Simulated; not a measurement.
# Cu4CdHo, r2SCAN: a self-consistent calculation at fixed positions

Program: an electronic-structure code (development build), plane waves with its own PAW datasets. The cell matches entry 7222713 of the Crystallography Open Database, at 1.039 times its volume per atom.

## Input

Lengths are in Å, energies in eV and positions fractional. Keys for the starting density, mixing and convergence are left out.

```yaml
crystal:
  lattice:
    - [0.0, 3.661902, 3.661902]
    - [3.661902, 0.0, 3.661902]
    - [3.661902, 3.661902, 0.0]
  atoms:
    - { symbol: Cu, position: [0.37423, 0.37423, 0.37423] }
    - { symbol: Cu, position: [0.87731, 0.37423, 0.37423] }
    - { symbol: Cu, position: [0.37423, 0.37423, 0.87731] }
    - { symbol: Cu, position: [0.37423, 0.87731, 0.37423] }
    - { symbol: Cd, position: [0.0, 0.0, 0.0] }
    - { symbol: Ho, position: [0.75, 0.75, 0.75] }
kpoints:
  mp_grid: { grid: [4, 4, 4], shift: [0.0, 0.0, 0.0] }
magnetization:
  spin_polarized: false
scf:
  occupations: { method: fermi_dirac }
  lower_state_search: standard
hamiltonian:
  pseudopotentials: { kind: paw }
  xc: r2scan
basis:
  ecutwfc: 500
```

## Result

- Free energy: -46122.1366 eV per cell, -7687.0228 eV per atom (its zero depends on the PAW datasets)
- Energy extrapolated to zero smearing: -46121.9052 eV per cell
- Valence electrons: 117
- k-points at the start of the run: 36 (the crystal's symmetry wasn't imposed)
- Spin: not polarised

Electrons near each atom are the smooth valence density's integral over a sphere (radii in Å: Cu 1.40, Cd 1.40, Ho 1.40). The spheres may overlap, only waves up to 11 Å⁻¹ are summed, and the values aren't ionic charges.

| Atom | Electrons |
|---|---|
| Cu 1 | 18.58 |
| Cu 2 | 18.58 |
| Cu 3 | 18.58 |
| Cu 4 | 18.58 |
| Cd 5 | 18.81 |
| Ho 6 | 18.95 |

Long-wave Fourier components of the smooth valence density, as its integral over the cell times exp(-iG·r), in electrons:

| h k l | d, Å | Re | Im |
|---|---|---|---|
| 0 1 0 | 4.228 | -6.84 | -7.32 |
| 1 0 0 | 4.228 | -6.84 | -7.32 |
| 0 0 1 | 4.228 | -6.84 | -7.32 |
| 1 1 1 | 4.228 | -6.84 | 7.32 |
| 0 1 1 | 3.662 | -0.69 | 0.00 |
| 1 0 1 | 3.662 | -0.69 | 0.00 |
| 1 1 0 | 3.662 | -0.69 | 0.00 |
| 1 -1 0 | 2.589 | 24.2 | 0.00 |
| 0 1 -1 | 2.589 | 24.2 | 0.00 |
| 1 0 -1 | 2.589 | 24.2 | 0.00 |
| 1 2 1 | 2.589 | 24.2 | 0.00 |
| 2 1 1 | 2.589 | 24.2 | 0.00 |
| 1 1 2 | 2.589 | 24.2 | 0.00 |
| 1 -1 1 | 2.208 | 27.7 | 27.7 |

This state isn't known to be the ground state.
